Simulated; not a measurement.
# AuCl4Tl2, PBE: a self-consistent calculation at fixed positions

Program: an electronic-structure code (development build), plane waves with its own PAW datasets. The cell is a known structure type with other elements put in, then strained and with its atoms displaced. It was generated, and needn't be a real material.

## Input

Lengths are in Å, energies in eV and positions fractional. Keys for the starting density, mixing and convergence are left out.

```yaml
crystal:
  lattice:
    - [7.315656, 0.0154, -0.068589]
    - [0.0154, 7.217309, 0.081447]
    - [-0.041002, 0.048689, 4.354885]
  atoms:
    - { symbol: Au, position: [9.7e-05, 0.968661, 0.005055] }
    - { symbol: Cl, position: [0.211838, 0.232242, 0.032157] }
    - { symbol: Cl, position: [0.763398, 0.207904, 0.015316] }
    - { symbol: Cl, position: [0.777942, 0.766649, 0.978704] }
    - { symbol: Cl, position: [0.210633, 0.778154, 0.981288] }
    - { symbol: Tl, position: [0.003509, 0.500974, 0.480848] }
    - { symbol: Tl, position: [0.49125, 0.020998, 0.516904] }
kpoints:
  mp_grid: { grid: [3, 3, 4], shift: [0.0, 0.0, 0.5] }
magnetization:
  spin_polarized: false
scf:
  occupations: { method: fermi_dirac }
  lower_state_search: "off"
hamiltonian:
  pseudopotentials: { kind: paw }
  xc: pbe
basis:
  ecutwfc: 420
```

## Result

- Free energy: -40359.3028 eV per cell, -5765.6147 eV per atom (its zero depends on the PAW datasets)
- Energy extrapolated to zero smearing: -40359.2553 eV per cell
- Valence electrons: 73
- k-points at the start of the run: 18
- Spin: not polarised

Electrons near each atom are the smooth valence density's integral over a sphere (radii in Å: Au 1.40, Cl 1.28, Tl 1.40). The spheres may overlap, only waves up to 11 Å⁻¹ are summed, and the values aren't ionic charges.

| Atom | Electrons |
|---|---|
| Au 1 | 18.28 |
| Cl 2 | 6.20 |
| Cl 3 | 6.20 |
| Cl 4 | 6.34 |
| Cl 5 | 6.50 |
| Tl 6 | 11.10 |
| Tl 7 | 11.10 |

Long-wave Fourier components of the smooth valence density, as its integral over the cell times exp(-iG·r), in electrons:

| h k l | d, Å | Re | Im |
|---|---|---|---|
| 1 0 0 | 7.315 | 21.9 | -0.61 |
| 0 1 0 | 7.216 | 20.9 | 2.03 |
| 1 1 0 | 5.149 | -4.25 | 5.14 |
| 1 -1 0 | 5.125 | -3.75 | -4.88 |
| 0 0 1 | 4.354 | 16.5 | -0.84 |
| 1 0 -1 | 3.772 | 17.5 | 3.23 |
| 0 1 1 | 3.765 | 14.1 | 5.22 |
| 1 0 1 | 3.710 | 16.3 | -1.45 |
| 0 1 -1 | 3.691 | 18.4 | 2.38 |
| 2 0 0 | 3.657 | 13.5 | -1.36 |
| 0 2 0 | 3.608 | 12.0 | 2.15 |
| 1 -1 -1 | 3.367 | 27.6 | -0.65 |
| 1 1 1 | 3.329 | 27.6 | 2.47 |
| 1 1 -1 | 3.320 | 28.2 | 2.38 |

This state isn't known to be the ground state.
